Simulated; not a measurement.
# CoS4Mo2, PBE: a self-consistent calculation at fixed positions

Program: an electronic-structure code (development build), plane waves with its own PAW datasets. The cell is strained, with displaced atoms. It was generated, and needn't be a real material.

## Input

Lengths are in Å, energies in eV and positions fractional. Keys for the starting density, mixing and convergence are left out.

```yaml
crystal:
  lattice:
    - [-0.039437, 3.392629, -0.058175]
    - [3.76253, -1.832419, 5.100633]
    - [2.929862, 0.057333, -5.101537]
  atoms:
    - { symbol: Co, position: [0.977226, 0.991598, 0.010739] }
    - { symbol: S, position: [0.364805, 0.704858, 0.993294] }
    - { symbol: S, position: [0.671564, 0.283496, 0.974675] }
    - { symbol: S, position: [0.098593, 0.205885, 0.431626] }
    - { symbol: S, position: [0.86286, 0.809543, 0.59047] }
    - { symbol: Mo, position: [0.261926, 0.504664, 0.337833] }
    - { symbol: Mo, position: [0.759796, 0.478185, 0.703572] }
kpoints:
  mp_grid: { grid: [6, 3, 4], shift: [0.0, 0.5, 0.5] }
magnetization:
  spin_polarized: false
scf:
  occupations: { method: fermi_dirac }
  lower_state_search: "off"
hamiltonian:
  pseudopotentials: { kind: paw }
  xc: pbe
basis:
  ecutwfc: 420
```

## Result

- Free energy: -18649.4544 eV per cell, -2664.2078 eV per atom (its zero depends on the PAW datasets)
- Energy extrapolated to zero smearing: -18649.3757 eV per cell
- Valence electrons: 69
- k-points at the start of the run: 36
- Spin: not polarised

Electrons near each atom are the smooth valence density's integral over a sphere (radii in Å: Co 1.39, S 1.32, Mo 1.40). The spheres may overlap, only waves up to 11 Å⁻¹ are summed, and the values aren't ionic charges.

| Atom | Electrons |
|---|---|
| Co 1 | 16.71 |
| S 2 | 5.51 |
| S 3 | 5.43 |
| S 4 | 5.71 |
| S 5 | 5.47 |
| Mo 6 | 12.83 |
| Mo 7 | 12.95 |

Long-wave Fourier components of the smooth valence density, as its integral over the cell times exp(-iG·r), in electrons:

| h k l | d, Å | Re | Im |
|---|---|---|---|
| 0 1 0 | 5.768 | -7.00 | -0.66 |
| 0 0 1 | 5.387 | 7.05 | 1.69 |
| 0 1 -1 | 5.086 | 21.1 | 3.39 |
| 0 1 1 | 3.326 | 15.9 | -0.47 |
| 1 -1 0 | 3.287 | 13.0 | 2.81 |
| 1 0 0 | 3.220 | 13.7 | 2.78 |
| 0 2 -1 | 3.116 | 9.35 | 1.19 |
| 1 -1 1 | 2.963 | 20.5 | -3.40 |
| 0 1 -2 | 2.934 | 17.5 | 5.67 |
| 1 0 -1 | 2.909 | 21.6 | 3.72 |
| 0 2 0 | 2.884 | 18.7 | 2.97 |
| 0 0 2 | 2.693 | 9.46 | 1.28 |
| 1 -1 -1 | 2.671 | -7.03 | 1.54 |
| 1 0 1 | 2.639 | -6.54 | 3.16 |

This state isn't known to be the ground state.
